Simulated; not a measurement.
# Pt4Zr4Ge4, BLYP: a self-consistent calculation at fixed positions

Program: an electronic-structure code (development build), plane waves with its own PAW datasets. The cell is strained, with displaced atoms. It was generated, and needn't be a real material.

## Input

Lengths are in Å, energies in eV and positions fractional. Keys for the starting density, mixing and convergence are left out.

```yaml
crystal:
  lattice:
    - [6.652714, 0.003034, -0.147702]
    - [0.001812, 3.906235, 0.016147]
    - [-0.170035, 0.031133, 7.553726]
  atoms:
    - { symbol: Pt, position: [0.145677, 0.231436, 0.06172] }
    - { symbol: Pt, position: [0.357814, 0.764695, 0.56432] }
    - { symbol: Pt, position: [0.641789, 0.233133, 0.437593] }
    - { symbol: Pt, position: [0.858334, 0.726159, 0.928056] }
    - { symbol: Zr, position: [0.035851, 0.234114, 0.679362] }
    - { symbol: Zr, position: [0.469848, 0.725549, 0.17755] }
    - { symbol: Zr, position: [0.513071, 0.242713, 0.818158] }
    - { symbol: Zr, position: [0.979145, 0.731475, 0.316906] }
    - { symbol: Ge, position: [0.26086, 0.231761, 0.389035] }
    - { symbol: Ge, position: [0.247313, 0.734184, 0.873627] }
    - { symbol: Ge, position: [0.766396, 0.251451, 0.129869] }
    - { symbol: Ge, position: [0.748132, 0.768952, 0.610936] }
kpoints:
  mp_grid: { grid: [3, 5, 3], shift: [0.5, 0.0, 0.0] }
magnetization:
  spin_polarized: false
scf:
  occupations: { method: gaussian, width: 0.0153 }
  lower_state_search: "off"
hamiltonian:
  pseudopotentials: { kind: paw }
  xc: blyp
basis:
  ecutwfc: 420
```

## Result

- Free energy: -84211.2286 eV per cell, -7017.6024 eV per atom (its zero depends on the PAW datasets)
- Energy extrapolated to zero smearing: -84211.2285 eV per cell
- Valence electrons: 176
- k-points at the start of the run: 23
- Spin: not polarised

Electrons near each atom are the smooth valence density's integral over a sphere (radii in Å: Pt 1.40, Zr 1.40, Ge 1.40). The spheres may overlap, only waves up to 11 Å⁻¹ are summed, and the values aren't ionic charges.

| Atom | Electrons |
|---|---|
| Pt 1 | 17.30 |
| Pt 2 | 17.41 |
| Pt 3 | 17.37 |
| Pt 4 | 17.25 |
| Zr 5 | 10.17 |
| Zr 6 | 10.09 |
| Zr 7 | 10.14 |
| Zr 8 | 10.16 |
| Ge 9 | 13.72 |
| Ge 10 | 13.68 |
| Ge 11 | 13.55 |
| Ge 12 | 13.67 |

Long-wave Fourier components of the smooth valence density, as the integral over the cell of the density times exp(-iG·r), in electrons:

| h k l | d, Å | Re | Im |
|---|---|---|---|
| 0 0 1 | 7.548 | -2.01 | 0.97 |
| 1 0 0 | 6.648 | 0.14 | -2.33 |
| 1 0 -1 | 5.103 | 18.6 | -0.66 |
| 1 0 1 | 4.882 | 22.4 | -1.05 |
| 0 1 0 | 3.906 | 2.61 | -0.20 |
| 0 0 2 | 3.774 | 19.3 | 0.46 |
| 0 1 1 | 3.481 | -28.5 | 0.69 |
| 0 1 -1 | 3.457 | 17.4 | -0.48 |
| 1 1 0 | 3.369 | -1.90 | -1.26 |
| 1 -1 0 | 3.366 | -0.71 | -1.61 |
| 1 0 -2 | 3.347 | -11.4 | -0.03 |
| 2 0 0 | 3.324 | -26.2 | 3.26 |
| 1 0 2 | 3.221 | 9.56 | -1.03 |
| 1 -1 -1 | 3.109 | 3.81 | -1.39 |

This state isn't known to be the ground state.
